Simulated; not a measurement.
# PbLi2Pd, PBE: a self-consistent calculation at fixed positions

Program: an electronic-structure code (development build), plane waves with its own PAW datasets. The cell is a known structure type with other elements put in, then strained and with its atoms displaced. It was generated, and needn't be a real material.

## Input

Lengths are in Å, energies in eV and positions fractional. Keys for the starting density, mixing and convergence are left out.

```yaml
crystal:
  lattice:
    - [-0.003298, 3.279013, 3.282559]
    - [3.286886, -0.009308, 3.288569]
    - [3.281285, 3.279421, -0.003707]
  atoms:
    - { symbol: Pb, position: [0.008546, 0.004941, 0.996102] }
    - { symbol: Li, position: [0.228955, 0.248051, 0.261581] }
    - { symbol: Li, position: [0.525654, 0.485963, 0.495589] }
    - { symbol: Pd, position: [0.732064, 0.764437, 0.740975] }
kpoints:
  mp_grid: { grid: [5, 5, 5], shift: [0.5, 0.5, 0.5] }
magnetization:
  spin_polarized: false
scf:
  occupations: { method: fermi_dirac }
  lower_state_search: "off"
hamiltonian:
  pseudopotentials: { kind: paw }
  xc: pbe
basis:
  ecutwfc: 420
```

## Result

- Free energy: -19290.3214 eV per cell, -4822.5803 eV per atom (its zero depends on the PAW datasets)
- Energy extrapolated to zero smearing: -19290.2962 eV per cell
- Valence electrons: 38
- k-points at the start of the run: 63
- Spin: not polarised

Electrons near each atom are the smooth valence density's integral over a sphere (radii in Å: Pb 1.40, Li 1.40, Pd 1.40). The spheres may overlap, only waves up to 11 Å⁻¹ are summed, and the values aren't ionic charges.

| Atom | Electrons |
|---|---|
| Pb 1 | 12.13 |
| Li 2 | 2.72 |
| Li 3 | 2.69 |
| Pd 4 | 17.24 |

Long-wave Fourier components of the smooth valence density, as the integral over the cell of the density times exp(-iG·r), in electrons:

| h k l | d, Å | Re | Im |
|---|---|---|---|
| 0 1 0 | 3.802 | 8.40 | 11.0 |
| 0 0 1 | 3.793 | 6.18 | 11.7 |
| 1 0 0 | 3.793 | 5.86 | 11.3 |
| 1 1 1 | 3.788 | 8.03 | -12.0 |
| 1 1 0 | 3.287 | -4.30 | -1.39 |
| 0 1 1 | 3.286 | -4.29 | 0.72 |
| 1 0 1 | 3.284 | -4.12 | -2.72 |
| 0 1 -1 | 2.327 | 17.5 | -1.40 |
| 1 -1 0 | 2.326 | 17.4 | 1.50 |
| 1 2 1 | 2.325 | 17.6 | -0.40 |
| 1 0 -1 | 2.323 | 17.5 | 0.11 |
| 2 1 1 | 2.320 | 17.3 | 1.10 |
| 1 1 2 | 2.320 | 17.5 | 0.99 |
| 1 2 0 | 1.985 | 1.95 | -6.33 |

This state isn't known to be the ground state.
